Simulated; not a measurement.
# O6Si2La2, r2SCAN: a self-consistent calculation at fixed positions

Program: an electronic-structure code (development build), plane waves with its own PAW datasets. The cell is a known structure type with other elements put in, then strained and with its atoms displaced. It was generated, and needn't be a real material.

## Input

Lengths are in Å, energies in eV and positions fractional. Keys for the starting density, mixing and convergence are left out.

```yaml
crystal:
  lattice:
    - [6.736569, -0.093518, -0.057168]
    - [-0.074897, 5.518171, 0.062847]
    - [-1.400487, 0.068188, 4.385182]
  atoms:
    - { symbol: O, position: [0.382154, 0.246919, 0.322668] }
    - { symbol: O, position: [0.634708, 0.743687, 0.666758] }
    - { symbol: Si, position: [0.248951, 0.260097, 0.003238] }
    - { symbol: Si, position: [0.736321, 0.747995, 0.984528] }
    - { symbol: La, position: [0.775364, 0.237727, 0.634405] }
    - { symbol: La, position: [0.252971, 0.758449, 0.385963] }
    - { symbol: O, position: [0.196316, 0.026898, 0.862509] }
    - { symbol: O, position: [0.84149, 0.527682, 0.220636] }
    - { symbol: O, position: [0.827534, 0.981104, 0.161226] }
    - { symbol: O, position: [0.170543, 0.496264, 0.831021] }
kpoints:
  mp_grid: { grid: [3, 3, 4], shift: [0.5, 0.5, 0.5] }
magnetization:
  spin_polarized: false
scf:
  occupations: { method: fermi_dirac }
  lower_state_search: "off"
hamiltonian:
  pseudopotentials: { kind: paw }
  xc: r2scan
basis:
  ecutwfc: 500
```

## Result

- Free energy: -17227.6323 eV per cell, -1722.7632 eV per atom (its zero depends on the PAW datasets)
- Energy extrapolated to zero smearing: -17227.5305 eV per cell
- Valence electrons: 66
- k-points at the start of the run: 18
- Spin: not polarised

Electrons near each atom are the smooth valence density's integral over a sphere (radii in Å: O 0.95, Si 1.40, La 1.40). The spheres may overlap, only waves up to 11 Å⁻¹ are summed, and the values aren't ionic charges.

| Atom | Electrons |
|---|---|
| O 1 | 5.94 |
| O 2 | 6.00 |
| Si 3 | 8.57 |
| Si 4 | 7.78 |
| La 5 | 8.04 |
| La 6 | 8.02 |
| O 7 | 5.95 |
| O 8 | 5.78 |
| O 9 | 5.85 |
| O 10 | 5.87 |

Long-wave Fourier components of the smooth valence density, as its integral over the cell times exp(-iG·r), in electrons:

| h k l | d, Å | Re | Im |
|---|---|---|---|
| 1 0 0 | 6.399 | 3.34 | -0.24 |
| 0 1 0 | 5.516 | 0.63 | 0.61 |
| 0 0 1 | 4.372 | -0.03 | -0.60 |
| 1 0 -1 | 4.286 | 6.16 | -1.95 |
| 1 -1 0 | 4.218 | 0.32 | 0.54 |
| 1 1 0 | 4.139 | -2.48 | -0.56 |
| 0 1 1 | 3.464 | 2.14 | -0.98 |
| 1 -1 -1 | 3.443 | 16.3 | 0.92 |
| 0 1 -1 | 3.390 | 1.98 | -0.74 |
| 1 1 -1 | 3.329 | -12.5 | 0.54 |
| 2 0 0 | 3.200 | -21.8 | 2.63 |
| 1 0 1 | 3.178 | 8.68 | -2.16 |
| 2 0 -1 | 3.080 | -21.7 | 0.14 |
| 2 -1 0 | 2.791 | -10.2 | 2.02 |

This state isn't known to be the ground state.
